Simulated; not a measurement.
# N2Bi2Ca6Pb2Cr4Y2, PBE: a self-consistent calculation at fixed positions

Program: an electronic-structure code (development build), plane waves with its own PAW datasets. The cell is a stack of two films. It was generated, and needn't be a real material.

## Input

Lengths are in Å, energies in eV and positions fractional. Keys for the starting density, mixing and convergence are left out.

```yaml
crystal:
  lattice:
    - [4.809771, 0.042692, -0.011917]
    - [0.042692, 4.871283, -0.02041]
    - [-0.043024, -0.073689, 17.500539]
  atoms:
    - { symbol: "N", position: [0.687696, 0.446585, 0.218405] }
    - { symbol: "N", position: [0.636497, 0.501132, 0.511152] }
    - { symbol: Bi, position: [0.21687, 0.965885, 0.067674] }
    - { symbol: Bi, position: [0.203488, 0.962623, 0.359517] }
    - { symbol: Ca, position: [0.175007, 0.500654, 0.212544] }
    - { symbol: Ca, position: [0.174015, 0.482616, 0.515518] }
    - { symbol: Ca, position: [0.692588, 0.981598, 0.218619] }
    - { symbol: Ca, position: [0.684844, 0.970376, 0.511797] }
    - { symbol: Ca, position: [0.670597, 0.472322, 0.067236] }
    - { symbol: Ca, position: [0.638543, 0.498916, 0.3599] }
    - { symbol: Pb, position: [0.197259, 0.324302, 0.75761] }
    - { symbol: Pb, position: [0.689516, 0.828091, 0.942409] }
    - { symbol: Cr, position: [0.237119, 0.816855, 0.667216] }
    - { symbol: Cr, position: [0.692964, 0.344918, 0.852044] }
    - { symbol: Cr, position: [0.719285, 0.275769, 0.670946] }
    - { symbol: Cr, position: [0.201778, 0.834585, 0.852986] }
    - { symbol: "Y", position: [0.665884, 0.782379, 0.751157] }
    - { symbol: "Y", position: [0.215227, 0.285506, 0.944192] }
kpoints:
  mp_grid: { grid: [4, 4, 1], shift: [0.0, 0.5, 0.5] }
magnetization:
  spin_polarized: false
scf:
  occupations: { method: fermi_dirac }
  lower_state_search: "off"
hamiltonian:
  pseudopotentials: { kind: paw }
  xc: pbe
basis:
  ecutwfc: 420
```

## Result

- Free energy: -81480.7282 eV per cell, -4526.7071 eV per atom (its zero depends on the PAW datasets)
- Energy extrapolated to zero smearing: -81480.3158 eV per cell
- Valence electrons: 206
- k-points at the start of the run: 8
- Spin: not polarised

Electrons near each atom are the smooth valence density's integral over a sphere (radii in Å: N 1.02, Bi 1.40, Ca 1.40, Pb 1.40, Cr 1.40, Y 1.40). The spheres may overlap, only waves up to 11 Å⁻¹ are summed, and the values aren't ionic charges.

| Atom | Electrons |
|---|---|
| N 1 | 4.72 |
| N 2 | 4.65 |
| Bi 3 | 13.08 |
| Bi 4 | 12.99 |
| Ca 5 | 8.55 |
| Ca 6 | 8.57 |
| Ca 7 | 8.58 |
| Ca 8 | 8.53 |
| Ca 9 | 8.56 |
| Ca 10 | 8.49 |
| Pb 11 | 12.22 |
| Pb 12 | 12.25 |
| Cr 13 | 13.05 |
| Cr 14 | 13.19 |
| Cr 15 | 13.00 |
| Cr 16 | 13.21 |
| Y 17 | 9.22 |
| Y 18 | 9.21 |

Long-wave Fourier components of the smooth valence density, as its integral over the cell times exp(-iG·r), in electrons:

| h k l | d, Å | Re | Im |
|---|---|---|---|
| 0 0 1 | 17.500 | 14.2 | 28.3 |
| 0 0 2 | 8.750 | -14.4 | 11.2 |
| 0 0 3 | 5.833 | 0.60 | -2.10 |
| 0 1 0 | 4.871 | 0.77 | 3.29 |
| 1 0 0 | 4.809 | -11.1 | -2.97 |
| 0 1 -1 | 4.702 | 2.05 | 0.85 |
| 0 1 1 | 4.682 | 9.05 | -0.35 |
| 1 0 -1 | 4.643 | -0.46 | -1.69 |
| 1 0 1 | 4.631 | 1.65 | -2.47 |
| 0 0 4 | 4.375 | 1.73 | 6.75 |
| 0 1 -2 | 4.271 | 8.14 | 2.74 |
| 0 1 2 | 4.241 | 1.97 | 7.32 |
| 1 0 -2 | 4.223 | -4.27 | 2.63 |
| 1 0 2 | 4.206 | -0.04 | 0.71 |

This state isn't known to be the ground state.
